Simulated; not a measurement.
# Sr2F2Bi2S4, a composed functional: a self-consistent calculation at fixed positions

Program: an electronic-structure code (development build), plane waves with its own PAW datasets. The cell is strained, with displaced atoms. It was generated, and needn't be a real material.

## Input

Lengths are in Å, energies in eV and positions fractional. Keys for the starting density, mixing and convergence are left out.

```yaml
crystal:
  lattice:
    - [3.917591, 0.027386, 0.046195]
    - [0.027386, 3.945772, 0.057162]
    - [0.156446, 0.193585, 13.676498]
  atoms:
    - { symbol: Sr, position: [0.234548, 0.215275, 0.115866] }
    - { symbol: Sr, position: [0.749746, 0.763497, 0.900968] }
    - { symbol: F, position: [0.779339, 0.213267, 0.995622] }
    - { symbol: F, position: [0.254206, 0.746818, 0.994712] }
    - { symbol: Bi, position: [0.255691, 0.223166, 0.625781] }
    - { symbol: Bi, position: [0.784419, 0.731784, 0.371992] }
    - { symbol: S, position: [0.273023, 0.234177, 0.374295] }
    - { symbol: S, position: [0.70572, 0.751147, 0.622343] }
    - { symbol: S, position: [0.212086, 0.23558, 0.823652] }
    - { symbol: S, position: [0.736827, 0.729966, 0.18501] }
kpoints:
  mp_grid: { grid: [5, 5, 2], shift: [0.0, 0.0, 0.5] }
magnetization:
  spin_polarized: false
scf:
  occupations: { method: fermi_dirac }
  lower_state_search: "off"
hamiltonian:
  pseudopotentials: { kind: paw }
  xc: { exchange: r2scan, correlation: pbe }
basis:
  ecutwfc: 500
```

## Result

- Free energy: -37184.1324 eV per cell, -3718.4132 eV per atom (its zero depends on the PAW datasets)
- Energy extrapolated to zero smearing: -37184.1285 eV per cell
- Valence electrons: 88
- k-points at the start of the run: 25
- Spin: not polarised

Electrons near each atom are the smooth valence density's integral over a sphere (radii in Å: Sr 1.40, F 0.96, Bi 1.40, S 1.32). The spheres may overlap, only waves up to 11 Å⁻¹ are summed, and the values aren't ionic charges.

| Atom | Electrons |
|---|---|
| Sr 1 | 8.06 |
| Sr 2 | 8.20 |
| F 3 | 6.80 |
| F 4 | 6.80 |
| Bi 5 | 12.66 |
| Bi 6 | 12.64 |
| S 7 | 5.37 |
| S 8 | 5.38 |
| S 9 | 5.34 |
| S 10 | 5.44 |

Long-wave Fourier components of the smooth valence density, as the integral over the cell of the density times exp(-iG·r), in electrons:

| h k l | d, Å | Re | Im |
|---|---|---|---|
| 0 0 1 | 13.669 | 5.35 | -0.66 |
| 0 0 2 | 6.835 | 9.86 | 0.87 |
| 0 0 3 | 4.556 | 20.1 | 3.37 |
| 0 1 0 | 3.944 | 3.94 | 0.39 |
| 1 0 0 | 3.917 | 2.32 | -0.30 |
| 0 1 1 | 3.819 | 9.86 | 2.39 |
| 1 0 1 | 3.788 | 9.44 | -0.85 |
| 0 1 -1 | 3.761 | -5.87 | -1.41 |
| 1 0 -1 | 3.742 | -6.28 | 1.81 |
| 0 1 2 | 3.459 | -14.9 | -1.41 |
| 1 0 2 | 3.432 | -16.1 | 3.57 |
| 0 0 4 | 3.417 | -22.7 | 2.79 |
| 0 1 -2 | 3.375 | 18.0 | 3.22 |
| 1 0 -2 | 3.365 | 17.1 | -2.31 |

This state isn't known to be the ground state.
